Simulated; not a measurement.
# Cu2I2, a composed functional: a self-consistent calculation at fixed positions

Program: an electronic-structure code (development build), plane waves with its own PAW datasets. The cell matches entry 9008867 of the Crystallography Open Database, at 1.016 times its volume per atom.

## Input

Lengths are in Å, energies in eV and positions fractional. Keys for the starting density, mixing and convergence are left out.

```yaml
crystal:
  lattice:
    - [4.333386, 0.0, 0.0]
    - [-2.166693, 3.752823, 0.0]
    - [0.0, 0.0, 7.128471]
  atoms:
    - { symbol: Cu, position: [0.33333, 0.66667, 0.0] }
    - { symbol: Cu, position: [0.66666, 0.33333, 0.5] }
    - { symbol: I, position: [0.33333, 0.66667, 0.385] }
    - { symbol: I, position: [0.66666, 0.33333, 0.885] }
kpoints:
  mp_grid: { grid: [5, 5, 3], shift: [0.0, 0.0, 0.5] }
magnetization:
  spin_polarized: false
scf:
  occupations: { method: fermi_dirac, width: 0.0258 }
  lower_state_search: "off"
hamiltonian:
  pseudopotentials: { kind: paw }
  xc: { exchange: r2scan, correlation: pbesol }
basis:
  ecutwfc: 500
```

## Result

- Free energy: -28348.1741 eV per cell, -7087.0435 eV per atom (its zero depends on the PAW datasets)
- Energy extrapolated to zero smearing: -28348.1741 eV per cell
- Valence electrons: 72
- k-points at the start of the run: 10
- Spin: not polarised

Electrons near each atom are the smooth valence density's integral over a sphere (radii in Å: Cu 1.40, I 1.40). The spheres may overlap, only waves up to 11 Å⁻¹ are summed, and the values aren't ionic charges.

| Atom | Electrons |
|---|---|
| Cu 1 | 18.35 |
| Cu 2 | 18.35 |
| I 3 | 15.18 |
| I 4 | 15.18 |

Long-wave Fourier components of the smooth valence density, as its integral over the cell times exp(-iG·r), in electrons:

| h k l | d, Å | Re | Im |
|---|---|---|---|
| 0 1 0 | 3.753 | -27.8 | 0.00 |
| 1 0 0 | 3.753 | -27.8 | 0.00 |
| 1 -1 0 | 3.753 | -27.8 | 0.00 |
| 0 0 2 | 3.564 | 34.1 | 22.9 |
| 0 1 1 | 3.321 | 12.5 | 12.1 |
| 0 1 -1 | 3.321 | -12.5 | 12.1 |
| 1 0 1 | 3.321 | -12.5 | -12.1 |
| 1 0 -1 | 3.321 | 12.5 | -12.1 |
| 1 -1 1 | 3.321 | 12.5 | 12.1 |
| 1 -1 -1 | 3.321 | -12.5 | 12.1 |
| 0 1 2 | 2.584 | -14.7 | -8.70 |
| 0 1 -2 | 2.584 | -14.7 | 8.70 |
| 1 0 2 | 2.584 | -14.7 | -8.70 |
| 1 0 -2 | 2.584 | -14.7 | 8.70 |

This state isn't known to be the ground state.
